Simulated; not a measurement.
# Ba2WNiO6, a composed functional +U: a self-consistent calculation at fixed positions

Program: an electronic-structure code (development build), plane waves with its own PAW datasets. The cell is disordered. It was generated, and needn't be a real material.

## Input

Lengths are in Å, energies in eV and positions fractional. Keys for the starting density, mixing and convergence are left out.

```yaml
crystal:
  lattice:
    - [4.666489, 0.073557, 0.724028]
    - [-0.10853, 5.011417, 1.06254]
    - [-0.099399, -0.076221, 6.323048]
  atoms:
    - { symbol: Ba, position: [0.948871, 0.414444, 0.667766] }
    - { symbol: Ba, position: [0.609013, 0.274978, 0.238508] }
    - { symbol: W, position: [0.312669, 0.735161, 0.922117] }
    - { symbol: Ni, position: [0.476052, 0.722453, 0.472678] }
    - { symbol: O, position: [0.679335, 0.012252, 0.921898] }
    - { symbol: O, position: [0.154433, 0.973131, 0.370916] }
    - { symbol: O, position: [0.822243, 0.706108, 0.980112] }
    - { symbol: O, position: [0.425809, 0.249725, 0.841633] }
    - { symbol: O, position: [0.091803, 0.508999, 0.246674] }
    - { symbol: O, position: [0.382044, 0.088885, 0.638451] }
kpoints:
  mp_grid: { grid: [4, 4, 3], shift: [0.0, 0.0, 0.0] }
magnetization:
  spin_polarized: false
scf:
  occupations: { method: fermi_dirac }
  lower_state_search: "off"
hamiltonian:
  pseudopotentials: { kind: paw }
  xc: { exchange: { rpw86: 0.13, rpbe: 0.87 }, correlation: lda }
  hubbard:
    projectors: all-electron-ortho-atomic
    sites: [{ species: Ni, l: d, u_eff: 6.48 }]
basis:
  ecutwfc: 420
```

## Result

- Free energy: -31880.1002 eV per cell, -3188.0100 eV per atom (its zero depends on the PAW datasets)
- Energy extrapolated to zero smearing: -31879.9698 eV per cell
- Valence electrons: 88
- k-points at the start of the run: 26
- Spin: not polarised

Electrons near each atom are the smooth valence density's integral over a sphere (radii in Å: Ba 1.40, W 1.40, Ni 1.38, O 0.95). The spheres may overlap, only waves up to 11 Å⁻¹ are summed, and the values aren't ionic charges.

| Atom | Electrons |
|---|---|
| Ba 1 | 7.50 |
| Ba 2 | 7.52 |
| W 3 | 11.93 |
| Ni 4 | 17.45 |
| O 5 | 5.58 |
| O 6 | 5.47 |
| O 7 | 5.59 |
| O 8 | 5.56 |
| O 9 | 5.57 |
| O 10 | 5.54 |

Eigenvalues of the Hubbard occupation matrices (for one spin):

- Ni 4 3d: 0.70 0.95 0.97 0.98 0.98

Long-wave Fourier components of the smooth valence density, as its integral over the cell times exp(-iG·r), in electrons:

| h k l | d, Å | Re | Im |
|---|---|---|---|
| 0 0 1 | 6.145 | -3.29 | 4.06 |
| 0 1 0 | 5.025 | -2.00 | 14.6 |
| 1 0 0 | 4.678 | -19.5 | -10.0 |
| 0 1 1 | 4.323 | 2.52 | 1.19 |
| 1 0 1 | 3.991 | 8.62 | 1.96 |
| 0 1 -1 | 3.565 | -2.00 | -7.15 |
| 1 0 -1 | 3.501 | 6.49 | 11.8 |
| 1 -1 0 | 3.425 | -13.4 | 5.71 |
| 1 1 0 | 3.422 | -0.76 | -8.45 |
| 1 1 1 | 3.336 | -3.12 | 15.2 |
| 0 0 2 | 3.072 | 10.9 | 15.8 |
| 1 -1 -1 | 3.035 | -3.89 | -5.76 |
| 1 -1 1 | 2.950 | -1.10 | -8.81 |
| 0 1 2 | 2.882 | -7.49 | 31.1 |

This state isn't known to be the ground state.
